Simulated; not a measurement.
# Na4Ag2As2, a composed functional: a self-consistent calculation at fixed positions

Program: an electronic-structure code (development build), plane waves with its own PAW datasets. The cell is disordered. It was generated, and needn't be a real material.

## Input

Lengths are in Å, energies in eV and positions fractional. Keys for the starting density, mixing and convergence are left out.

```yaml
crystal:
  lattice:
    - [5.393309, -0.115088, -0.6809]
    - [0.351708, 6.364793, -0.178321]
    - [0.64268, -1.09623, 5.525935]
  atoms:
    - { symbol: Na, position: [0.068482, 0.227041, 0.828725] }
    - { symbol: Na, position: [0.576626, 0.993248, 0.719971] }
    - { symbol: Na, position: [0.833109, 0.432002, 0.352997] }
    - { symbol: Na, position: [0.357667, 0.071369, 0.238434] }
    - { symbol: Ag, position: [0.799501, 0.647879, 0.93504] }
    - { symbol: Ag, position: [0.346702, 0.573752, 0.15218] }
    - { symbol: As, position: [0.862992, 0.98189, 0.305672] }
    - { symbol: As, position: [0.097406, 0.789457, 0.591273] }
kpoints:
  mp_grid: { grid: [4, 3, 3], shift: [0.5, 0.0, 0.0] }
magnetization:
  spin_polarized: false
scf:
  occupations: { method: fermi_dirac }
  lower_state_search: "off"
hamiltonian:
  pseudopotentials: { kind: paw }
  xc: { exchange: { rpw86: 0.57, b88: 0.43 }, correlation: vwn5 }
basis:
  ecutwfc: 420
```

## Result

- Free energy: -31207.8715 eV per cell, -3900.9839 eV per atom (its zero depends on the PAW datasets)
- Energy extrapolated to zero smearing: -31207.8420 eV per cell
- Valence electrons: 104
- k-points at the start of the run: 18
- Spin: not polarised

Electrons near each atom are the smooth valence density's integral over a sphere (radii in Å: Na 1.40, Ag 1.40, As 1.40). The spheres may overlap, only waves up to 11 Å⁻¹ are summed, and the values aren't ionic charges.

| Atom | Electrons |
|---|---|
| Na 1 | 8.33 |
| Na 2 | 8.32 |
| Na 3 | 8.33 |
| Na 4 | 8.33 |
| Ag 5 | 18.04 |
| Ag 6 | 17.99 |
| As 7 | 14.12 |
| As 8 | 14.02 |

Long-wave Fourier components of the smooth valence density, as the integral over the cell of the density times exp(-iG·r), in electrons:

| h k l | d, Å | Re | Im |
|---|---|---|---|
| 0 1 0 | 6.225 | 0.35 | 21.5 |
| 0 0 1 | 5.539 | 7.38 | -11.8 |
| 1 0 0 | 5.434 | 14.1 | 5.69 |
| 0 1 -1 | 4.663 | -16.0 | -1.85 |
| 1 1 0 | 4.170 | -1.22 | 5.57 |
| 1 -1 0 | 4.021 | 5.38 | -1.91 |
| 1 0 1 | 3.884 | -14.3 | 9.99 |
| 1 0 -1 | 3.874 | -4.78 | -5.70 |
| 0 1 1 | 3.758 | -22.1 | 7.35 |
| 1 1 -1 | 3.584 | -20.7 | 8.49 |
| 1 -1 1 | 3.495 | 25.6 | 2.96 |
| 1 1 1 | 3.126 | -7.26 | -25.2 |
| 0 2 0 | 3.113 | 14.3 | -17.1 |
| 1 -1 -1 | 3.057 | 6.12 | 11.4 |

This state isn't known to be the ground state.
